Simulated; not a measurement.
# B6Ni3Ru2, a composed functional: a self-consistent calculation at fixed positions

Program: an electronic-structure code (development build), plane waves with its own PAW datasets. The cell is a known structure type with other elements put in, at an estimated volume. It was generated, and needn't be a real material.

## Input

Lengths are in Å, energies in eV and positions fractional. Keys for the starting density, mixing and convergence are left out.

```yaml
crystal:
  lattice:
    - [3.541455, 4.003283, 0.0]
    - [3.541455, -4.003283, 0.0]
    - [0.0, 0.0, -3.192415]
  atoms:
    - { symbol: B, position: [0.391, 0.077, 0.5] }
    - { symbol: B, position: [0.609, 0.923, 0.5] }
    - { symbol: B, position: [0.077, 0.391, 0.5] }
    - { symbol: B, position: [0.923, 0.609, 0.5] }
    - { symbol: Ni, position: [0.0, 0.0, 0.5] }
    - { symbol: B, position: [0.376, 0.376, 0.5] }
    - { symbol: B, position: [0.624, 0.624, 0.5] }
    - { symbol: Ni, position: [0.223, 0.223, 0.0] }
    - { symbol: Ni, position: [0.777, 0.777, 0.0] }
    - { symbol: Ru, position: [0.2768, 0.7232, 0.0] }
    - { symbol: Ru, position: [0.7232, 0.2768, 0.0] }
kpoints:
  mp_grid: { grid: [4, 4, 6], shift: [0.0, 0.0, 0.5] }
magnetization:
  spin_polarized: false
scf:
  occupations: { method: gaussian, width: 0.0414 }
  lower_state_search: "off"
hamiltonian:
  pseudopotentials: { kind: paw }
  xc: { exchange: { rpbe: 0.62, slater: 0.38 }, correlation: pbe }
basis:
  ecutwfc: 420
```

## Result

- Free energy: -29969.2247 eV per cell, -2724.4750 eV per atom (its zero depends on the PAW datasets)
- Energy extrapolated to zero smearing: -29969.2186 eV per cell
- Valence electrons: 104
- k-points at the start of the run: 21
- Spin: not polarised

Electrons near each atom are the smooth valence density's integral over a sphere (radii in Å: B 1.15, Ni 1.38, Ru 1.40). The spheres may overlap, only waves up to 11 Å⁻¹ are summed, and the values aren't ionic charges.

| Atom | Electrons |
|---|---|
| B 1 | 3.67 |
| B 2 | 3.67 |
| B 3 | 3.67 |
| B 4 | 3.67 |
| Ni 5 | 18.78 |
| B 6 | 3.80 |
| B 7 | 3.80 |
| Ni 8 | 19.12 |
| Ni 9 | 19.12 |
| Ru 10 | 15.15 |
| Ru 11 | 15.15 |

Long-wave Fourier components of the smooth valence density, as its integral over the cell times exp(-iG·r), in electrons:

| h k l | d, Å | Re | Im |
|---|---|---|---|
| 0 1 0 | 5.305 | 14.5 | 0.00 |
| 1 0 0 | 5.305 | 14.5 | 0.00 |
| 1 -1 0 | 4.003 | 24.1 | 0.00 |
| 1 1 0 | 3.542 | 2.23 | 0.00 |
| 0 0 1 | 3.192 | 25.1 | 0.00 |
| 0 1 1 | 2.735 | -10.1 | 0.00 |
| 0 1 -1 | 2.735 | -10.1 | 0.00 |
| 1 0 1 | 2.735 | -10.1 | 0.00 |
| 1 0 -1 | 2.735 | -10.1 | 0.00 |
| 0 2 0 | 2.652 | -25.4 | 0.00 |
| 2 0 0 | 2.652 | -25.4 | 0.00 |
| 1 -2 0 | 2.497 | 22.3 | 0.00 |
| 2 -1 0 | 2.497 | 22.3 | 0.00 |
| 1 -1 1 | 2.496 | -3.01 | 0.00 |

This state isn't known to be the ground state.
